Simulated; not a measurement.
# BaO, HSE06 with spin-orbit coupling: a self-consistent calculation at fixed positions

Program: an electronic-structure code (development build), plane waves with its own PAW datasets. The cell is strained, with displaced atoms. It was generated, and needn't be a real material.

## Input

Lengths are in Å, energies in eV and positions fractional. Keys for the starting density, mixing and convergence are left out.

```yaml
crystal:
  lattice:
    - [-0.038217, 2.59335, 2.61305]
    - [2.795595, -0.111379, 2.686211]
    - [2.772141, 2.643057, -0.087925]
  atoms:
    - { symbol: Ba, position: [0.973824, 0.025756, 0.981193] }
    - { symbol: O, position: [0.548814, 0.497059, 0.473938] }
kpoints:
  mp_grid: { grid: [4, 3, 3], shift: [0, 0, 0] }
magnetization:
  noncollinear: true
  spin_orbit: true
scf:
  occupations: { method: fermi_dirac }
hamiltonian:
  pseudopotentials: { kind: paw_fr }
  xc: hse06
basis:
  ecutwfc: 420
```

## Result

The hybrid ran on the mesh above. Its free energy and density were then corrected to a 6×6×6 mesh, by adding the change that a PBE run showed between the two meshes.

- Free energy: -6522.4003 eV per cell, -3261.2001 eV per atom (its zero depends on the PAW datasets)
- Valence electrons: 16
- k-points at the start of the run: 19
- Spin: spinor wavefunctions, with every site's spin moment under 0.01 μB

Electrons near each atom are the smooth valence density's integral over a sphere (radii in Å: Ba 1.40, O 0.95). The spheres may overlap, only waves up to 11 Å⁻¹ are summed, and the values aren't ionic charges.

| Atom | Electrons |
|---|---|
| Ba 1 | 7.45 |
| O 2 | 5.65 |

Long-wave Fourier components of the smooth valence density, as its integral over the cell times exp(-iG·r), in electrons:

| h k l | d, Å | Re | Im |
|---|---|---|---|
| 0 1 0 | 3.224 | -1.00 | -0.72 |
| 0 0 1 | 3.188 | -0.94 | -0.34 |
| 1 0 0 | 3.105 | -0.88 | 2.03 |
| 1 1 1 | 3.049 | -1.10 | 1.01 |
| 0 1 1 | 2.802 | 7.44 | 0.68 |
| 1 1 0 | 2.690 | 6.91 | -1.22 |
| 1 0 1 | 2.670 | 6.86 | 0.14 |
| 1 -1 0 | 1.955 | 3.50 | -0.67 |
| 0 1 -1 | 1.954 | 3.63 | -0.64 |
| 1 0 -1 | 1.947 | 3.34 | -1.26 |
| 1 2 1 | 1.934 | 3.57 | -0.33 |
| 1 1 2 | 1.911 | 3.45 | 0.27 |
| 2 1 1 | 1.840 | 2.85 | -0.96 |
| 0 2 1 | 1.694 | -2.00 | -0.49 |

This state isn't known to be the ground state.
